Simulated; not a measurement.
# Zr6Ga8Cl2, a composed functional: a self-consistent calculation at fixed positions

Program: an electronic-structure code (development build), plane waves with its own PAW datasets. The cell is a known structure type with other elements put in, then strained and with its atoms displaced. It was generated, and needn't be a real material.

## Input

Lengths are in Å, energies in eV and positions fractional. Keys for the starting density, mixing and convergence are left out.

```yaml
crystal:
  lattice:
    - [-3.784215, 3.626798, 5.129511]
    - [3.80902, -3.705848, 5.204416]
    - [3.81882, 3.740453, -5.186525]
  atoms:
    - { symbol: Zr, position: [0.280685, 0.281927, 0.037862] }
    - { symbol: Zr, position: [0.727474, 0.749478, 0.960165] }
    - { symbol: Zr, position: [0.633187, 0.820634, 0.472486] }
    - { symbol: Zr, position: [0.80672, 0.307632, 0.156269] }
    - { symbol: Zr, position: [0.325055, 0.130466, 0.491384] }
    - { symbol: Zr, position: [0.198521, 0.670844, 0.854389] }
    - { symbol: Ga, position: [0.326636, 0.570158, 0.507253] }
    - { symbol: Ga, position: [0.578513, 0.043784, 0.207333] }
    - { symbol: Ga, position: [0.024708, 0.797452, 0.491414] }
    - { symbol: Ga, position: [0.807753, 0.32963, 0.771191] }
    - { symbol: Ga, position: [0.144851, 0.678434, 0.233673] }
    - { symbol: Ga, position: [0.95249, 0.181855, 0.498763] }
    - { symbol: Ga, position: [0.440236, 0.915556, 0.809743] }
    - { symbol: Ga, position: [0.636662, 0.426706, 0.511126] }
    - { symbol: Cl, position: [0.993788, 0.007395, 0.000555] }
    - { symbol: Cl, position: [0.509733, 0.491423, 0.990057] }
kpoints:
  mp_grid: { grid: [3, 3, 4], shift: [0.0, 0.5, 0.5] }
magnetization:
  spin_polarized: false
scf:
  occupations: { method: fermi_dirac }
  lower_state_search: "off"
hamiltonian:
  pseudopotentials: { kind: paw }
  xc: { exchange: { pbe: 0.79, rpw86: 0.21 }, correlation: pbe }
total_charge: 1
basis:
  ecutwfc: 420
```

## Result

- Free energy: -57651.2985 eV per cell, -3603.2062 eV per atom (its zero depends on the PAW datasets)
- Energy extrapolated to zero smearing: -57651.1534 eV per cell
- Valence electrons: 189
- k-points at the start of the run: 18
- Spin: not polarised

Electrons near each atom are the smooth valence density's integral over a sphere (radii in Å: Zr 1.40, Ga 1.40, Cl 1.28). The spheres may overlap, only waves up to 11 Å⁻¹ are summed, and the values aren't ionic charges.

| Atom | Electrons |
|---|---|
| Zr 1 | 9.99 |
| Zr 2 | 10.20 |
| Zr 3 | 9.86 |
| Zr 4 | 9.91 |
| Zr 5 | 9.87 |
| Zr 6 | 9.91 |
| Ga 7 | 12.53 |
| Ga 8 | 12.64 |
| Ga 9 | 12.24 |
| Ga 10 | 12.37 |
| Ga 11 | 12.41 |
| Ga 12 | 12.33 |
| Ga 13 | 12.76 |
| Ga 14 | 12.51 |
| Cl 15 | 6.35 |
| Cl 16 | 6.40 |

Long-wave Fourier components of the smooth valence density, as its integral over the cell times exp(-iG·r), in electrons:

| h k l | d, Å | Re | Im |
|---|---|---|---|
| 0 1 0 | 6.151 | -1.33 | 4.15 |
| 1 0 -1 | 6.122 | -3.74 | 5.94 |
| 0 1 -1 | 6.042 | 5.92 | 4.15 |
| 1 0 0 | 5.955 | -7.96 | 2.18 |
| 0 0 1 | 5.324 | -14.3 | -1.87 |
| 1 -1 0 | 5.274 | -20.8 | 3.27 |
| 1 1 -1 | 5.167 | -41.5 | -3.19 |
| 1 -1 -1 | 3.814 | -4.48 | 2.02 |
| 1 1 -2 | 3.722 | 2.39 | 4.51 |
| 0 2 -1 | 3.718 | 19.0 | 6.79 |
| 1 1 0 | 3.693 | 17.0 | 2.24 |
| 1 -1 1 | 3.683 | -6.14 | 2.62 |
| 2 0 -1 | 3.664 | 8.66 | 5.02 |
| 1 0 -2 | 3.232 | -3.03 | -2.09 |

This state isn't known to be the ground state.
